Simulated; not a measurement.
# Bi4Ir6Se4, PBE: a self-consistent calculation at fixed positions

Program: an electronic-structure code (development build), plane waves with its own PAW datasets. The cell is a known structure type with other elements put in, at an estimated volume. It was generated, and needn't be a real material.

## Input

Lengths are in Å, energies in eV and positions fractional. Keys for the starting density, mixing and convergence are left out.

```yaml
crystal:
  lattice:
    - [-4.237989, 4.237989, 4.237989]
    - [4.237989, -4.237989, 4.237989]
    - [4.237989, 4.237989, -4.237989]
  atoms:
    - { symbol: Bi, position: [0.5, 0.0, 0.4864] }
    - { symbol: Bi, position: [0.0136, 0.0136, 0.0136] }
    - { symbol: Bi, position: [0.0, 0.4864, 0.5] }
    - { symbol: Bi, position: [0.4864, 0.5, 0.0] }
    - { symbol: Ir, position: [0.25, 0.5367, 0.2867] }
    - { symbol: Ir, position: [0.75, 0.9633, 0.2133] }
    - { symbol: Ir, position: [0.2867, 0.25, 0.5367] }
    - { symbol: Ir, position: [0.2133, 0.75, 0.9633] }
    - { symbol: Ir, position: [0.5367, 0.2867, 0.25] }
    - { symbol: Ir, position: [0.9633, 0.2133, 0.75] }
    - { symbol: Se, position: [0.9484, 0.5, 0.0] }
    - { symbol: Se, position: [0.0, 0.9484, 0.5] }
    - { symbol: Se, position: [0.5516, 0.5516, 0.5516] }
    - { symbol: Se, position: [0.5, 0.0, 0.9484] }
kpoints:
  mp_grid: { grid: [3, 3, 3], shift: [0.5, 0.5, 0.5] }
magnetization:
  spin_polarized: false
scf:
  occupations: { method: fermi_dirac, width: 0.0434 }
  lower_state_search: "off"
hamiltonian:
  pseudopotentials: { kind: paw }
  xc: pbe
basis:
  ecutwfc: 420
```

## Result

- Free energy: -143072.6674 eV per cell, -10219.4762 eV per atom (its zero depends on the PAW datasets)
- Energy extrapolated to zero smearing: -143072.6381 eV per cell
- Valence electrons: 226
- k-points at the start of the run: 4
- Spin: not polarised

Electrons near each atom are the smooth valence density's integral over a sphere (radii in Å: Bi 1.40, Ir 1.40, Se 1.40). The spheres may overlap, only waves up to 11 Å⁻¹ are summed, and the values aren't ionic charges.

| Atom | Electrons |
|---|---|
| Bi 1 | 12.79 |
| Bi 2 | 12.79 |
| Bi 3 | 12.79 |
| Bi 4 | 12.79 |
| Ir 5 | 16.08 |
| Ir 6 | 16.08 |
| Ir 7 | 16.08 |
| Ir 8 | 16.08 |
| Ir 9 | 16.08 |
| Ir 10 | 16.08 |
| Se 11 | 15.47 |
| Se 12 | 15.47 |
| Se 13 | 15.47 |
| Se 14 | 15.47 |

Long-wave Fourier components of the smooth valence density, as its integral over the cell times exp(-iG·r), in electrons:

| h k l | d, Å | Re | Im |
|---|---|---|---|
| 0 0 1 | 5.993 | 0.00 | -14.9 |
| 0 1 0 | 5.993 | 0.00 | -14.9 |
| 0 1 -1 | 5.993 | 0.00 | 14.9 |
| 1 0 0 | 5.993 | 0.00 | -14.9 |
| 1 0 -1 | 5.993 | 0.00 | -14.9 |
| 1 -1 0 | 5.993 | 0.00 | 14.9 |
| 1 1 -1 | 4.238 | -30.1 | 0.00 |
| 1 -1 1 | 4.238 | -30.1 | 0.00 |
| 1 -1 -1 | 4.238 | -30.1 | 0.00 |
| 0 1 1 | 3.460 | 7.61 | 18.5 |
| 0 1 -2 | 3.460 | 7.61 | 18.5 |
| 0 2 -1 | 3.460 | -7.61 | 18.5 |
| 1 0 1 | 3.460 | 7.61 | 18.5 |
| 1 0 -2 | 3.460 | -7.61 | -18.5 |

This state isn't known to be the ground state.
